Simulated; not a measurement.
# Fe3Al3K2As2Sn2, r2SCAN: a self-consistent calculation at fixed positions

Program: an electronic-structure code (development build), plane waves with its own PAW datasets. The cell is a stack of two films. It was generated, and needn't be a real material.

## Input

Lengths are in Å, energies in eV and positions fractional. Keys for the starting density, mixing and convergence are left out.

```yaml
crystal:
  lattice:
    - [3.500541, 0.017055, -0.047818]
    - [-1.008309, 3.171992, -0.00041]
    - [-0.326293, -0.106609, 24.247912]
  atoms:
    - { symbol: Fe, position: [0.601348, 0.37825, 0.069755] }
    - { symbol: Fe, position: [0.618879, 0.406757, 0.16005] }
    - { symbol: Fe, position: [0.610447, 0.376991, 0.24728] }
    - { symbol: Al, position: [0.1054, 0.879152, 0.024776] }
    - { symbol: Al, position: [0.114617, 0.858838, 0.113104] }
    - { symbol: Al, position: [0.092649, 0.889035, 0.200586] }
    - { symbol: K, position: [0.406092, 0.447696, 0.574797] }
    - { symbol: K, position: [0.710193, 0.087202, 0.921069] }
    - { symbol: As, position: [0.424002, 0.419243, 0.349824] }
    - { symbol: As, position: [0.749583, 0.056542, 0.693161] }
    - { symbol: Sn, position: [0.050642, 0.747234, 0.762162] }
    - { symbol: Sn, position: [0.068401, 0.751778, 0.418483] }
kpoints:
  mp_grid: { grid: [5, 6, 1], shift: [0.0, 0.0, 0.5] }
magnetization:
  spin_polarized: false
scf:
  occupations: { method: fermi_dirac }
  lower_state_search: "off"
hamiltonian:
  pseudopotentials: { kind: paw }
  xc: r2scan
basis:
  ecutwfc: 500
```

## Result

- Free energy: -39960.7580 eV per cell, -3330.0632 eV per atom (its zero depends on the PAW datasets)
- Energy extrapolated to zero smearing: -39960.5962 eV per cell
- Valence electrons: 133
- k-points at the start of the run: 16
- Spin: not polarised

Electrons near each atom are the smooth valence density's integral over a sphere (radii in Å: Fe 1.40, Al 1.40, K 1.40, As 1.40, Sn 1.40). The spheres may overlap, only waves up to 11 Å⁻¹ are summed, and the values aren't ionic charges.

| Atom | Electrons |
|---|---|
| Fe 1 | 16.21 |
| Fe 2 | 16.59 |
| Fe 3 | 15.80 |
| Al 4 | 2.49 |
| Al 5 | 3.12 |
| Al 6 | 2.89 |
| K 7 | 7.84 |
| K 8 | 7.90 |
| As 9 | 14.07 |
| As 10 | 14.18 |
| Sn 11 | 12.33 |
| Sn 12 | 12.27 |

Long-wave Fourier components of the smooth valence density, as its integral over the cell times exp(-iG·r), in electrons:

| h k l | d, Å | Re | Im |
|---|---|---|---|
| 0 0 1 | 24.241 | 4.15 | -24.1 |
| 0 0 2 | 12.120 | -23.7 | -13.8 |
| 0 0 3 | 8.080 | 8.79 | -23.6 |
| 0 0 4 | 6.060 | -5.14 | 10.3 |
| 0 0 5 | 4.848 | -0.90 | 10.5 |
| 0 0 6 | 4.040 | -25.9 | -18.0 |
| 0 0 7 | 3.463 | -5.12 | 1.35 |
| 1 0 0 | 3.340 | -25.0 | 23.4 |
| 1 0 -1 | 3.322 | -13.1 | -9.63 |
| 1 0 1 | 3.296 | -7.75 | 48.7 |
| 1 0 -2 | 3.244 | -18.2 | -27.6 |
| 1 0 2 | 3.197 | 22.9 | 4.88 |
| 0 1 0 | 3.177 | -25.3 | -17.6 |
| 0 1 -1 | 3.153 | 17.2 | -49.3 |

This state isn't known to be the ground state.
